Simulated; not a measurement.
# Cu4Ce4Sn3, PBE: a self-consistent calculation at fixed positions

Program: an electronic-structure code (development build), plane waves with its own PAW datasets. The cell is a crystal's, with a point defect. It was generated, and needn't be a real material.

## Input

Lengths are in Å, energies in eV and positions fractional. Keys for the starting density, mixing and convergence are left out.

```yaml
crystal:
  lattice:
    - [6.685123, 3.935443, 0.074013]
    - [-2.219236, 3.919615, -0.00806]
    - [2.303368, 3.952216, 7.665469]
  atoms:
    - { symbol: Cu, position: [0.006865, 0.363498, 0.294274] }
    - { symbol: Cu, position: [0.58079, 0.884183, 0.208884] }
    - { symbol: Cu, position: [0.424691, 0.066805, 0.771077] }
    - { symbol: Cu, position: [0.960347, 0.654999, 0.745098] }
    - { symbol: Ce, position: [0.998989, 0.970746, 0.024157] }
    - { symbol: Ce, position: [0.538299, 0.471846, 0.009645] }
    - { symbol: Ce, position: [0.258893, 0.239906, 0.496168] }
    - { symbol: Ce, position: [0.737378, 0.791536, 0.509759] }
    - { symbol: Sn, position: [0.274932, 0.631331, 0.752385] }
    - { symbol: Sn, position: [0.777789, 0.117642, 0.749809] }
    - { symbol: Sn, position: [0.70267, 0.38005, 0.265786] }
kpoints:
  mp_grid: { grid: [3, 4, 3], shift: [0.0, 0.0, 0.5] }
magnetization:
  spin_polarized: false
scf:
  occupations: { method: fermi_dirac }
  lower_state_search: "off"
hamiltonian:
  pseudopotentials: { kind: paw }
  xc: pbe
basis:
  ecutwfc: 420
```

## Result

- Free energy: -70877.5057 eV per cell, -6443.4096 eV per atom (its zero depends on the PAW datasets)
- Energy extrapolated to zero smearing: -70876.9843 eV per cell
- Valence electrons: 166
- k-points at the start of the run: 19
- Spin: not polarised

Electrons near each atom are the smooth valence density's integral over a sphere (radii in Å: Cu 1.40, Ce 1.40, Sn 1.40). The spheres may overlap, only waves up to 11 Å⁻¹ are summed, and the values aren't ionic charges.

| Atom | Electrons |
|---|---|
| Cu 1 | 18.43 |
| Cu 2 | 18.62 |
| Cu 3 | 18.65 |
| Cu 4 | 18.66 |
| Ce 5 | 9.33 |
| Ce 6 | 9.34 |
| Ce 7 | 9.32 |
| Ce 8 | 9.38 |
| Sn 9 | 12.55 |
| Sn 10 | 12.48 |
| Sn 11 | 12.63 |

Long-wave Fourier components of the smooth valence density, as its integral over the cell times exp(-iG·r), in electrons:

| h k l | d, Å | Re | Im |
|---|---|---|---|
| 0 0 1 | 7.631 | 0.29 | 12.1 |
| 1 0 1 | 6.968 | 12.9 | 4.69 |
| 1 0 0 | 6.861 | -0.82 | 18.4 |
| 0 1 0 | 4.324 | 2.69 | -1.25 |
| 0 1 1 | 4.315 | -10.1 | 17.9 |
| 1 0 2 | 4.292 | 4.89 | -1.99 |
| 1 0 -1 | 4.217 | -29.0 | -0.28 |
| 1 1 1 | 3.924 | -18.6 | 5.85 |
| 2 0 1 | 3.878 | -23.0 | -16.0 |
| 1 -1 0 | 3.866 | -21.9 | 4.96 |
| 0 0 2 | 3.816 | -62.9 | 2.74 |
| 1 1 2 | 3.498 | 31.8 | -3.07 |
| 2 0 2 | 3.484 | -26.4 | -8.63 |
| 1 1 0 | 3.480 | -29.8 | 2.59 |

This state isn't known to be the ground state.
